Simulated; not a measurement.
# C2N2Br2H10, PBE: a self-consistent calculation at fixed positions

Program: an electronic-structure code (development build), plane waves with its own PAW datasets. The cell is a slab in vacuum. It was generated, and needn't be a real material.

## Input

Lengths are in Å, energies in eV and positions fractional. Keys for the starting density, mixing and convergence are left out.

```yaml
crystal:
  lattice:
    - [6.897426, 0.0, 0.0]
    - [-0.573959, -7.913554, 0.0]
    - [0.0, 0.0, 19.72801525]
  atoms:
    - { symbol: C, position: [0.016323, 0.822678, 0.54463769] }
    - { symbol: C, position: [0.410142, 0.039225, 0.43936306] }
    - { symbol: "N", position: [0.966522, 0.646222, 0.5287059] }
    - { symbol: "N", position: [0.466333, 0.218449, 0.45547393] }
    - { symbol: Br, position: [0.963149, 0.262737, 0.46504813] }
    - { symbol: Br, position: [0.464146, 0.601408, 0.5212675] }
    - { symbol: H, position: [0.160197, 0.835112, 0.55751112] }
    - { symbol: H, position: [0.431382, 0.978457, 0.48062111] }
    - { symbol: H, position: [0.27122, 0.030228, 0.42628153] }
    - { symbol: H, position: [0.995834, 0.883579, 0.50496556] }
    - { symbol: H, position: [0.04773, 0.603188, 0.49332429] }
    - { symbol: H, position: [0.377825, 0.259099, 0.49545504] }
    - { symbol: H, position: [0.975913, 0.572502, 0.57371847] }
    - { symbol: H, position: [0.61708, 0.247513, 0.46664478] }
    - { symbol: H, position: [0.920887, 0.1396, 0.57186959] }
    - { symbol: H, position: [0.813652, 0.619119, 0.51605696] }
kpoints:
  mp_grid: { grid: [3, 3, 1], shift: [0.0, 0.5, 0.0] }
magnetization:
  spin_polarized: false
scf:
  occupations: { method: fermi_dirac }
hamiltonian:
  pseudopotentials: { kind: paw }
  xc: pbe
basis:
  ecutwfc: 420
```

## Result

- Free energy: -6989.4697 eV per cell, -436.8419 eV per atom (its zero depends on the PAW datasets)
- Energy extrapolated to zero smearing: -6989.3606 eV per cell
- Valence electrons: 42
- k-points at the start of the run: 5
- Spin: not polarised

Electrons near each atom are the smooth valence density's integral over a sphere (radii in Å: C 1.06, N 1.02, Br 1.40, H 0.66). The spheres may overlap, only waves up to 11 Å⁻¹ are summed, and the values aren't ionic charges.

| Atom | Electrons |
|---|---|
| C 1 | 4.60 |
| C 2 | 4.47 |
| N 3 | 5.64 |
| N 4 | 5.27 |
| Br 5 | 5.91 |
| Br 6 | 5.99 |
| H 7 | 0.96 |
| H 8 | 1.04 |
| H 9 | 1.02 |
| H 10 | 1.11 |
| H 11 | 1.03 |
| H 12 | 0.84 |
| H 13 | 0.86 |
| H 14 | 0.86 |
| H 15 | 0.40 |
| H 16 | 0.82 |

Long-wave Fourier components of the smooth valence density, as its integral over the cell times exp(-iG·r), in electrons:

| h k l | d, Å | Re | Im |
|---|---|---|---|
| 0 0 1 | 19.728 | -40.0 | -0.94 |
| 0 0 2 | 9.864 | 34.5 | 1.66 |
| 0 1 0 | 7.914 | -0.90 | -0.54 |
| 0 1 1 | 7.345 | -4.31 | -2.21 |
| 0 1 -1 | 7.345 | 6.72 | 2.88 |
| 1 0 0 | 6.879 | 2.15 | -3.19 |
| 0 0 3 | 6.576 | -26.7 | -1.99 |
| 1 0 1 | 6.496 | -3.06 | 6.25 |
| 1 0 -1 | 6.496 | -1.12 | -0.38 |
| 0 1 2 | 6.173 | 8.19 | 4.87 |
| 0 1 -2 | 6.173 | -12.3 | -4.44 |
| 1 0 2 | 5.643 | 3.65 | -8.29 |
| 1 0 -2 | 5.643 | 0.21 | 3.85 |
| 1 -1 0 | 5.388 | -2.15 | -8.67 |

This state isn't known to be the ground state.
